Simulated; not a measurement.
# Ag4Hg2S4Si4Lu2Pt4, PBE: a self-consistent calculation at fixed positions

Program: an electronic-structure code (development build), plane waves with its own PAW datasets. The cell is a stack of two films. It was generated, and needn't be a real material.

## Input

Lengths are in Å, energies in eV and positions fractional. Keys for the starting density, mixing and convergence are left out.

```yaml
crystal:
  lattice:
    - [4.088142, -0.001759, 0.000614]
    - [-1.032486, 7.992554, -0.001223]
    - [0.00175, -0.001558, 11.650138]
  atoms:
    - { symbol: Ag, position: [0.59034, 0.323196, 0.411261] }
    - { symbol: Ag, position: [0.468272, 0.807031, 0.23223] }
    - { symbol: Ag, position: [0.188705, 0.01486, 0.493826] }
    - { symbol: Ag, position: [0.778023, 0.51312, 0.137345] }
    - { symbol: Hg, position: [0.208814, 0.175031, 0.166596] }
    - { symbol: Hg, position: [0.897259, 0.682925, 0.483268] }
    - { symbol: S, position: [0.240695, 0.547358, 0.31878] }
    - { symbol: S, position: [0.83706, 0.058729, 0.32159] }
    - { symbol: S, position: [0.072145, 0.796565, 0.066048] }
    - { symbol: S, position: [0.505152, 0.326358, 0.027837] }
    - { symbol: Si, position: [0.275988, 0.153836, 0.684333] }
    - { symbol: Si, position: [0.561894, 0.57088, 0.907859] }
    - { symbol: Si, position: [0.97024, 0.502431, 0.636405] }
    - { symbol: Si, position: [0.264308, 0.941177, 0.845007] }
    - { symbol: Lu, position: [0.655983, 0.824082, 0.676514] }
    - { symbol: Lu, position: [0.862456, 0.243733, 0.872854] }
    - { symbol: Pt, position: [0.449274, 0.473777, 0.695216] }
    - { symbol: Pt, position: [0.630904, 0.841904, 0.923009] }
    - { symbol: Pt, position: [0.854978, 0.22215, 0.589382] }
    - { symbol: Pt, position: [0.08065, 0.655764, 0.838315] }
kpoints:
  mp_grid: { grid: [5, 3, 2], shift: [0.0, 0.0, 0.5] }
magnetization:
  spin_polarized: false
scf:
  occupations: { method: fermi_dirac }
  lower_state_search: "off"
hamiltonian:
  pseudopotentials: { kind: paw }
  xc: pbe
basis:
  ecutwfc: 420
```

## Result

- Free energy: -143698.2643 eV per cell, -7184.9132 eV per atom (its zero depends on the PAW datasets)
- Energy extrapolated to zero smearing: -143698.1360 eV per cell
- Valence electrons: 278
- k-points at the start of the run: 15
- Spin: not polarised

Electrons near each atom are the smooth valence density's integral over a sphere (radii in Å: Ag 1.40, Hg 1.40, S 1.32, Si 1.40, Lu 1.40, Pt 1.40). The spheres may overlap, only waves up to 11 Å⁻¹ are summed, and the values aren't ionic charges.

| Atom | Electrons |
|---|---|
| Ag 1 | 18.03 |
| Ag 2 | 18.06 |
| Ag 3 | 18.22 |
| Ag 4 | 18.20 |
| Hg 5 | 18.67 |
| Hg 6 | 18.74 |
| S 7 | 5.26 |
| S 8 | 5.26 |
| S 9 | 5.29 |
| S 10 | 5.81 |
| Si 11 | 3.87 |
| Si 12 | 4.25 |
| Si 13 | 4.58 |
| Si 14 | 4.47 |
| Lu 15 | 22.94 |
| Lu 16 | 22.84 |
| Pt 17 | 17.48 |
| Pt 18 | 17.61 |
| Pt 19 | 17.38 |
| Pt 20 | 17.47 |

Long-wave Fourier components of the smooth valence density, as its integral over the cell times exp(-iG·r), in electrons:

| h k l | d, Å | Re | Im |
|---|---|---|---|
| 0 0 1 | 11.650 | -12.3 | 23.5 |
| 0 1 0 | 7.992 | -5.55 | 7.14 |
| 0 1 -1 | 6.591 | 2.20 | 7.54 |
| 0 1 1 | 6.590 | -18.3 | 1.72 |
| 0 0 2 | 5.825 | -4.54 | -5.49 |
| 0 1 -2 | 4.708 | 9.55 | -15.7 |
| 0 1 2 | 4.707 | 12.3 | -11.3 |
| 1 0 0 | 4.054 | -1.70 | 36.7 |
| 0 2 0 | 3.996 | -46.9 | 5.20 |
| 0 0 3 | 3.883 | -40.7 | 14.5 |
| 1 0 1 | 3.829 | -23.8 | 8.68 |
| 1 0 -1 | 3.829 | 24.3 | -9.29 |
| 1 -1 0 | 3.819 | 5.56 | -1.61 |
| 0 2 -1 | 3.780 | -0.20 | 16.8 |

This state isn't known to be the ground state.
